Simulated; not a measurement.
# Sr6Mg6S24, r2SCAN: a self-consistent calculation at fixed positions

Program: an electronic-structure code (development build), plane waves with its own PAW datasets. The cell is a slab in vacuum. It was generated, and needn't be a real material.

## Input

Lengths are in Å, energies in eV and positions fractional. Keys for the starting density, mixing and convergence are left out.

```yaml
crystal:
  lattice:
    - [6.454005, 0.0, 0.0]
    - [-0.474353, -9.091885, 0.0]
    - [0.0, 0.0, 29.28596191]
  atoms:
    - { symbol: Sr, position: [0.968864, 0.361065, 0.3325199] }
    - { symbol: Sr, position: [0.977115, 0.484932, 0.4757435] }
    - { symbol: Sr, position: [0.991742, 0.611067, 0.62028334] }
    - { symbol: Sr, position: [0.469061, 0.761099, 0.37785333] }
    - { symbol: Sr, position: [0.485732, 0.886463, 0.51889093] }
    - { symbol: Sr, position: [0.503786, 0.017465, 0.66522301] }
    - { symbol: Mg, position: [0.425857, 0.274847, 0.4160465] }
    - { symbol: Mg, position: [0.43506, 0.407914, 0.55830529] }
    - { symbol: Mg, position: [0.454105, 0.528466, 0.70157202] }
    - { symbol: Mg, position: [0.908079, 0.839804, 0.29377404] }
    - { symbol: Mg, position: [0.91535, 0.96496, 0.44073629] }
    - { symbol: Mg, position: [0.943876, 0.089229, 0.58159658] }
    - { symbol: S, position: [0.702235, 0.427094, 0.40330586] }
    - { symbol: S, position: [0.730249, 0.551102, 0.54744476] }
    - { symbol: S, position: [0.740679, 0.672792, 0.69414823] }
    - { symbol: S, position: [0.1857, 0.698819, 0.30696913] }
    - { symbol: S, position: [0.201641, 0.817646, 0.44965761] }
    - { symbol: S, position: [0.234963, 0.950092, 0.59500811] }
    - { symbol: S, position: [0.578769, 0.940141, 0.29024145] }
    - { symbol: S, position: [0.599351, 0.062812, 0.4317942] }
    - { symbol: S, position: [0.610881, 0.180527, 0.57764388] }
    - { symbol: S, position: [0.088639, 0.183213, 0.42035861] }
    - { symbol: S, position: [0.114572, 0.30492, 0.56734163] }
    - { symbol: S, position: [0.119992, 0.435611, 0.70975855] }
    - { symbol: S, position: [0.227956, 0.498853, 0.39839873] }
    - { symbol: S, position: [0.252136, 0.622565, 0.54269577] }
    - { symbol: S, position: [0.247247, 0.756488, 0.68562785] }
    - { symbol: S, position: [0.71395, 0.623844, 0.30934283] }
    - { symbol: S, position: [0.73025, 0.745937, 0.45649836] }
    - { symbol: S, position: [0.75753, 0.877139, 0.60079779] }
    - { symbol: S, position: [0.39975, 0.220866, 0.34231579] }
    - { symbol: S, position: [0.417308, 0.342145, 0.48550185] }
    - { symbol: S, position: [0.438529, 0.463242, 0.62991469] }
    - { symbol: S, position: [0.899831, 0.902632, 0.36554957] }
    - { symbol: S, position: [0.913823, 0.029584, 0.51195753] }
    - { symbol: S, position: [0.940925, 0.148562, 0.65559245] }
kpoints:
  mp_grid: { grid: [3, 2, 1], shift: [0.5, 0.5, 0.0] }
magnetization:
  spin_polarized: false
scf:
  occupations: { method: fermi_dirac, width: 0.1159 }
  lower_state_search: "off"
hamiltonian:
  pseudopotentials: { kind: paw }
  xc: r2scan
efield:
  axis: 3
  dipole_correction: true
  amplitude: 0.295
basis:
  ecutwfc: 500
```

## Result

- Free energy: -54639.6205 eV per cell, -1517.7672 eV per atom (its zero depends on the PAW datasets)
- Energy extrapolated to zero smearing: -54638.8123 eV per cell
- Valence electrons: 264
- k-points at the start of the run: 3
- Spin: not polarised

Electrons near each atom are the smooth valence density's integral over a sphere (radii in Å: Sr 1.40, Mg 1.40, S 1.32). The spheres may overlap, only waves up to 11 Å⁻¹ are summed, and the values aren't ionic charges.

| Atom | Electrons |
|---|---|
| Sr 1 | 8.01 |
| Sr 2 | 8.12 |
| Sr 3 | 8.12 |
| Sr 4 | 8.13 |
| Sr 5 | 8.13 |
| Sr 6 | 8.04 |
| Mg 7 | 10.12 |
| Mg 8 | 10.07 |
| Mg 9 | 9.51 |
| Mg 10 | 9.53 |
| Mg 11 | 10.05 |
| Mg 12 | 10.19 |
| S 13 | 5.25 |
| S 14 | 5.24 |
| S 15 | 5.17 |
| S 16 | 5.15 |
| S 17 | 5.20 |
| S 18 | 5.20 |
| S 19 | 5.04 |
| S 20 | 5.25 |
| S 21 | 5.18 |
| S 22 | 5.23 |
| S 23 | 5.26 |
| S 24 | 5.04 |
| S 25 | 5.24 |
| S 26 | 5.26 |
| S 27 | 5.12 |
| S 28 | 5.15 |
| S 29 | 5.26 |
| S 30 | 5.23 |
| S 31 | 5.09 |
| S 32 | 5.29 |
| S 33 | 5.30 |
| S 34 | 5.26 |
| S 35 | 5.34 |
| S 36 | 5.09 |

Long-wave Fourier components of the smooth valence density, as its integral over the cell times exp(-iG·r), in electrons:

| h k l | d, Å | Re | Im |
|---|---|---|---|
| 0 0 1 | 29.286 | -187 | -1.55 |
| 0 0 2 | 14.643 | 37.7 | 0.62 |
| 0 0 3 | 9.762 | 43.5 | 0.93 |
| 0 1 0 | 9.092 | -4.36 | 12.0 |
| 0 1 1 | 8.683 | 4.81 | -10.5 |
| 0 1 -1 | 8.683 | -6.83 | 13.1 |
| 0 1 2 | 7.724 | 6.70 | -16.4 |
| 0 1 -2 | 7.724 | 10.9 | -24.1 |
| 0 0 4 | 7.322 | -25.1 | -0.21 |
| 0 1 3 | 6.653 | -10.3 | 23.0 |
| 0 1 -3 | 6.653 | -1.94 | 4.13 |
| 1 0 0 | 6.445 | -1.24 | 2.79 |
| 1 0 1 | 6.295 | 11.3 | -10.1 |
| 1 0 -1 | 6.295 | -9.91 | 7.76 |

This state isn't known to be the ground state.
